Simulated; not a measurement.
# Rh3Nb, RPBE: a self-consistent calculation at fixed positions

Program: an electronic-structure code (development build), plane waves with its own PAW datasets. The cell is a known structure type with other elements put in, at an estimated volume. It was generated, and needn't be a real material.

## Input

Lengths are in Å, energies in eV and positions fractional. Keys for the starting density, mixing and convergence are left out.

```yaml
crystal:
  lattice:
    - [3.895203, 0.0, 0.0]
    - [0.0, 3.895203, 0.0]
    - [0.0, 0.0, 3.895203]
  atoms:
    - { symbol: Rh, position: [0.0, 0.5, 0.5] }
    - { symbol: Rh, position: [0.5, 0.0, 0.5] }
    - { symbol: Rh, position: [0.5, 0.5, 0.0] }
    - { symbol: Nb, position: [0.0, 0.0, 0.0] }
kpoints:
  mp_grid: { grid: [5, 5, 5], shift: [0.0, 0.0, 0.0] }
magnetization:
  spin_polarized: false
scf:
  occupations: { method: fermi_dirac, width: 0.0162 }
  lower_state_search: "off"
hamiltonian:
  pseudopotentials: { kind: paw }
  xc: rpbe
basis:
  ecutwfc: 420
```

## Result

- Free energy: -23792.3602 eV per cell, -5948.0901 eV per atom (its zero depends on the PAW datasets)
- Energy extrapolated to zero smearing: -23792.3559 eV per cell
- Valence electrons: 64
- k-points at the start of the run: 10
- Spin: not polarised

Electrons near each atom are the smooth valence density's integral over a sphere (radii in Å: Rh 1.40, Nb 1.40). The spheres may overlap, only waves up to 11 Å⁻¹ are summed, and the values aren't ionic charges.

| Atom | Electrons |
|---|---|
| Rh 1 | 16.45 |
| Rh 2 | 16.45 |
| Rh 3 | 16.45 |
| Nb 4 | 11.40 |

Long-wave Fourier components of the smooth valence density, as its integral over the cell times exp(-iG·r), in electrons:

| h k l | d, Å | Re | Im |
|---|---|---|---|
| 0 0 1 | 3.895 | -4.22 | 0.00 |
| 0 1 0 | 3.895 | -4.22 | 0.00 |
| 1 0 0 | 3.895 | -4.22 | 0.00 |
| 0 1 1 | 2.754 | -3.82 | 0.00 |
| 0 1 -1 | 2.754 | -3.82 | 0.00 |
| 1 0 1 | 2.754 | -3.82 | 0.00 |
| 1 0 -1 | 2.754 | -3.82 | 0.00 |
| 1 1 0 | 2.754 | -3.82 | 0.00 |
| 1 -1 0 | 2.754 | -3.82 | 0.00 |
| 1 1 1 | 2.249 | 28.0 | 0.00 |
| 1 1 -1 | 2.249 | 28.0 | 0.00 |
| 1 -1 1 | 2.249 | 28.0 | 0.00 |
| 1 -1 -1 | 2.249 | 28.0 | 0.00 |
| 0 0 2 | 1.948 | 22.6 | 0.00 |

This state isn't known to be the ground state.
